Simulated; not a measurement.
# VF3Na, PBEsol with spin-orbit coupling: a self-consistent calculation at fixed positions

Program: an electronic-structure code (development build), plane waves with its own PAW datasets. The cell is a known structure type with other elements put in, at an estimated volume. It was generated, and needn't be a real material.

## Input

Lengths are in Å, energies in eV and positions fractional. Keys for the starting density, mixing and convergence are left out.

```yaml
crystal:
  lattice:
    - [3.839105, 0.0, 0.0]
    - [0.0, 3.839105, 0.0]
    - [0.0, 0.0, 3.839105]
  atoms:
    - { symbol: V, position: [0.5, 0.5, 0.5], spin: 2, spin_axis: [1.0, 0.0, 0.0] }
    - { symbol: F, position: [0.5, 0.5, 0.0] }
    - { symbol: F, position: [0.0, 0.5, 0.5] }
    - { symbol: F, position: [0.5, 0.0, 0.5] }
    - { symbol: Na, position: [0.0, 0.0, 0.0] }
kpoints:
  mp_grid: { grid: [5, 5, 5], shift: [0.5, 0.5, 0.5] }
magnetization:
  noncollinear: true
  spin_orbit: true
scf:
  occupations: { method: methfessel_paxton, width: 0.0649 }
hamiltonian:
  pseudopotentials: { kind: paw_fr }
  xc: pbesol
basis:
  ecutwfc: 420
```

## Result

- Free energy: -6765.9627 eV per cell, -1353.1925 eV per atom (its zero depends on the PAW datasets)
- Energy extrapolated to zero smearing: -6765.9629 eV per cell
- Valence electrons: 43
- k-points at the start of the run: 18
- Spin: spinor wavefunctions
- Total spin moment of the cell: about (2.9, 0.0, 0.0) μB

Electrons near each atom are the smooth valence density's integral over a sphere (radii in Å: V 1.40, F 0.96, Na 1.40). The spheres may overlap, only waves up to 11 Å⁻¹ are summed, and the values aren't ionic charges. The spin moments are the program's own, under a smooth weight round each atom that overlaps its neighbours', so an atom can show some of a neighbour's spin and they needn't add up to the total.

| Atom | Electrons | Spin moment (x, y, z), μB |
|---|---|---|
| V 1 | 13.47 | 2.30, 0.00, 0.00 |
| F 2 | 6.79 | 0.36, 0.00, 0.00 |
| F 3 | 6.79 | 0.36, 0.00, 0.00 |
| F 4 | 6.79 | 0.36, 0.00, 0.00 |
| Na 5 | 8.20 | 0.01, 0.00, 0.00 |

Long-wave Fourier components of the smooth valence density, as its integral over the cell times exp(-iG·r), in electrons:

| h k l | d, Å | Re | Im |
|---|---|---|---|
| 0 0 1 | 3.839 | -8.53 | 0.00 |
| 0 1 0 | 3.839 | -8.53 | 0.00 |
| 1 0 0 | 3.839 | -8.53 | 0.00 |
| 0 1 1 | 2.715 | 9.02 | 0.00 |
| 0 1 -1 | 2.715 | 9.02 | 0.00 |
| 1 0 1 | 2.715 | 9.02 | 0.00 |
| 1 0 -1 | 2.715 | 9.02 | 0.00 |
| 1 1 0 | 2.715 | 9.02 | 0.00 |
| 1 -1 0 | 2.715 | 9.02 | 0.00 |
| 1 1 1 | 2.216 | 12.4 | 0.00 |
| 1 1 -1 | 2.216 | 12.4 | 0.00 |
| 1 -1 1 | 2.216 | 12.4 | 0.00 |
| 1 -1 -1 | 2.216 | 12.4 | 0.00 |
| 0 0 2 | 1.920 | 22.1 | 0.00 |

This state isn't known to be the ground state.
